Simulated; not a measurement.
# YbPd2Si2, r2SCAN +U with spin-orbit coupling: a self-consistent calculation at fixed positions

Program: an electronic-structure code (development build), plane waves with its own PAW datasets. The cell is strained, with displaced atoms. It was generated, and needn't be a real material.

## Input

Lengths are in Å, energies in eV and positions fractional. Keys for the starting density, mixing and convergence are left out.

```yaml
crystal:
  lattice:
    - [-0.010303, 4.082205, -0.036635]
    - [4.050028, -0.010303, 0.030401]
    - [1.983218, 2.080109, -4.854016]
  atoms:
    - { symbol: Yb, position: [0.006445, 0.012544, 0.992512] }
    - { symbol: Pd, position: [0.735076, 0.251176, 0.4994] }
    - { symbol: Pd, position: [0.253306, 0.746647, 0.511741] }
    - { symbol: Si, position: [0.351039, 0.351439, 0.251083] }
    - { symbol: Si, position: [0.645113, 0.605659, 0.754167] }
kpoints:
  mp_grid: { grid: [5, 5, 4], shift: [0.5, 0.0, 0.0] }
magnetization:
  noncollinear: true
  spin_orbit: true
scf:
  occupations: { method: fermi_dirac }
hamiltonian:
  pseudopotentials: { kind: paw_fr }
  xc: r2scan
  hubbard:
    projectors: all-electron-ortho-atomic
    sites: [{ species: Yb, l: f, u: 3.25, j: 0.87 }]
basis:
  ecutwfc: 500
```

## Result

- Free energy: -29020.3404 eV per cell, -5804.0681 eV per atom (its zero depends on the PAW datasets)
- Energy extrapolated to zero smearing: -29020.2683 eV per cell
- Valence electrons: 68
- k-points at the start of the run: 51
- Spin: spinor wavefunctions, with every site's spin moment under 0.01 μB

Electrons near each atom are the smooth valence density's integral over a sphere (radii in Å: Yb 1.40, Pd 1.40, Si 1.40). The spheres may overlap, only waves up to 11 Å⁻¹ are summed, and the values aren't ionic charges.

| Atom | Electrons |
|---|---|
| Yb 1 | 22.08 |
| Pd 2 | 17.79 |
| Pd 3 | 17.79 |
| Si 4 | 3.90 |
| Si 5 | 3.96 |

Eigenvalues of the Hubbard occupation matrices (spin and orbital together):

- Yb 1 4f: 0.95 0.95 0.95 0.95 0.97 0.97 0.98 0.98 0.99 0.99 1.00 1.00 1.00 1.00

Long-wave Fourier components of the smooth valence density, as its integral over the cell times exp(-iG·r), in electrons:

| h k l | d, Å | Re | Im |
|---|---|---|---|
| 0 0 1 | 4.850 | -9.80 | 2.02 |
| 1 0 1 | 3.787 | 18.2 | 0.14 |
| 0 1 0 | 3.757 | 15.5 | -1.81 |
| 1 0 0 | 3.738 | 14.7 | -0.83 |
| 0 1 1 | 3.717 | 15.2 | -0.88 |
| 1 -1 0 | 2.882 | -4.62 | -0.32 |
| 1 1 1 | 2.868 | -4.65 | -1.08 |
| 1 0 2 | 2.557 | 12.8 | 0.87 |
| 0 1 -1 | 2.545 | 16.5 | -1.68 |
| 1 0 -1 | 2.513 | 15.7 | -1.23 |
| 0 1 2 | 2.508 | 16.6 | 0.22 |
| 1 -1 1 | 2.503 | 34.3 | 1.13 |
| 1 1 2 | 2.471 | 33.9 | -0.86 |
| 1 1 0 | 2.466 | 33.5 | -0.91 |

A later search on this cell and these settings reached a lower state, so the state above isn't the ground state.
